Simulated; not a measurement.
# S4Cs2Pd3, PBE: a self-consistent calculation at fixed positions

Program: an electronic-structure code (development build), plane waves with its own PAW datasets. The cell is strained, with displaced atoms. It was generated, and needn't be a real material.

## Input

Lengths are in Å, energies in eV and positions fractional. Keys for the starting density, mixing and convergence are left out.

```yaml
crystal:
  lattice:
    - [3.240849, 0.01006, 5.232354]
    - [3.133941, -6.878685, 0.050651]
    - [3.176072, 0.056647, -5.192548]
  atoms:
    - { symbol: S, position: [0.574771, 0.217639, 0.217577] }
    - { symbol: S, position: [0.225004, 0.217742, 0.569035] }
    - { symbol: S, position: [0.44023, 0.78073, 0.772923] }
    - { symbol: S, position: [0.765708, 0.781936, 0.432583] }
    - { symbol: Cs, position: [0.160092, 0.669689, 0.159839] }
    - { symbol: Cs, position: [0.826249, 0.337238, 0.833264] }
    - { symbol: Pd, position: [0.488307, 0.005842, 0.495827] }
    - { symbol: Pd, position: [0.001547, 0.999025, 0.494026] }
    - { symbol: Pd, position: [0.505542, 0.006967, 0.013123] }
kpoints:
  mp_grid: { grid: [4, 3, 4], shift: [0.5, 0.0, 0.5] }
magnetization:
  spin_polarized: false
scf:
  occupations: { method: cold, width: 0.1294 }
  lower_state_search: "off"
hamiltonian:
  pseudopotentials: { kind: paw }
  xc: pbe
basis:
  ecutwfc: 420
```

## Result

- Free energy: -35874.9388 eV per cell, -3986.1043 eV per atom (its zero depends on the PAW datasets)
- Energy extrapolated to zero smearing: -35874.9388 eV per cell
- Valence electrons: 96
- k-points at the start of the run: 24
- Spin: not polarised

Electrons near each atom are the smooth valence density's integral over a sphere (radii in Å: S 1.32, Cs 1.40, Pd 1.40). The spheres may overlap, only waves up to 11 Å⁻¹ are summed, and the values aren't ionic charges.

| Atom | Electrons |
|---|---|
| S 1 | 5.53 |
| S 2 | 5.48 |
| S 3 | 5.42 |
| S 4 | 5.46 |
| Cs 5 | 6.69 |
| Cs 6 | 6.70 |
| Pd 7 | 17.59 |
| Pd 8 | 17.49 |
| Pd 9 | 17.59 |

Long-wave Fourier components of the smooth valence density, as the integral over the cell of the density times exp(-iG·r), in electrons:

| h k l | d, Å | Re | Im |
|---|---|---|---|
| 0 1 0 | 6.911 | 46.3 | -1.04 |
| 1 0 -1 | 5.212 | -13.5 | 1.22 |
| 1 0 0 | 5.130 | -16.5 | -0.06 |
| 0 0 1 | 5.096 | -15.9 | -2.00 |
| 1 1 0 | 5.082 | -15.9 | 0.35 |
| 0 1 1 | 5.018 | -16.1 | -2.73 |
| 1 1 -1 | 4.180 | -20.3 | 1.38 |
| 1 -1 -1 | 4.143 | -20.9 | -0.26 |
| 0 1 -1 | 3.554 | -18.2 | 1.89 |
| 1 -1 0 | 3.554 | -18.1 | -1.88 |
| 1 2 0 | 3.507 | -17.4 | 1.28 |
| 0 2 1 | 3.475 | -17.7 | -2.22 |
| 0 2 0 | 3.455 | 22.7 | -1.84 |
| 1 1 1 | 3.208 | 6.23 | 2.69 |

This state isn't known to be the ground state.
